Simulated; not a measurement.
# TiAs, r2SCAN: a self-consistent calculation at fixed positions

Program: an electronic-structure code (development build), plane waves with its own PAW datasets. The cell is a known structure type with other elements put in, at an estimated volume. It was generated, and needn't be a real material.

## Input

Lengths are in Å, energies in eV and positions fractional. Keys for the starting density, mixing and convergence are left out.

```yaml
crystal:
  lattice:
    - [0.0, 2.5922958, 2.5922958]
    - [2.5922958, 0.0, 2.5922958]
    - [2.5922958, 2.5922958, 0.0]
  atoms:
    - { symbol: Ti, position: [0.0, 0.0, 0.0], spin: 1.0 }
    - { symbol: As, position: [0.5, 0.5, 0.5] }
kpoints:
  mp_grid: { grid: [6, 6, 6], shift: [0.0, 0.0, 0.0] }
magnetization:
  spin_polarized: true
scf:
  occupations: { method: fermi_dirac }
hamiltonian:
  pseudopotentials: { kind: paw }
  xc: r2scan
basis:
  ecutwfc: 500
```

## Result

- Free energy: -7370.9124 eV per cell, -3685.4562 eV per atom (its zero depends on the PAW datasets)
- Energy extrapolated to zero smearing: -7370.8879 eV per cell
- Valence electrons: 27
- k-points at the start of the run: 16
- Spin: collinear, with every site's spin moment under 0.01 μB

Electrons near each atom are the smooth valence density's integral over a sphere (radii in Å: Ti 1.40, As 1.40). The spheres may overlap, only waves up to 11 Å⁻¹ are summed, and the values aren't ionic charges.

| Atom | Electrons |
|---|---|
| Ti 1 | 10.93 |
| As 2 | 14.42 |

Long-wave Fourier components of the smooth valence density, as the integral over the cell of the density times exp(-iG·r), in electrons:

| h k l | d, Å | Re | Im |
|---|---|---|---|
| 0 0 1 | 2.993 | -2.86 | 0.00 |
| 0 1 0 | 2.993 | -2.86 | 0.00 |
| 1 0 0 | 2.993 | -2.86 | 0.00 |
| 1 1 1 | 2.993 | -2.86 | 0.00 |
| 0 1 1 | 2.592 | 15.4 | 0.00 |
| 1 0 1 | 2.592 | 15.4 | 0.00 |
| 1 1 0 | 2.592 | 15.4 | 0.00 |
| 1 2 1 | 1.833 | 10.8 | 0.00 |
| 2 1 1 | 1.833 | 10.8 | 0.00 |
| 0 1 -1 | 1.833 | 10.8 | 0.00 |
| 1 0 -1 | 1.833 | 10.8 | 0.00 |
| 1 1 2 | 1.833 | 10.8 | 0.00 |
| 1 -1 0 | 1.833 | 10.8 | 0.00 |
| 0 1 2 | 1.563 | -2.03 | 0.00 |

This state isn't known to be the ground state.
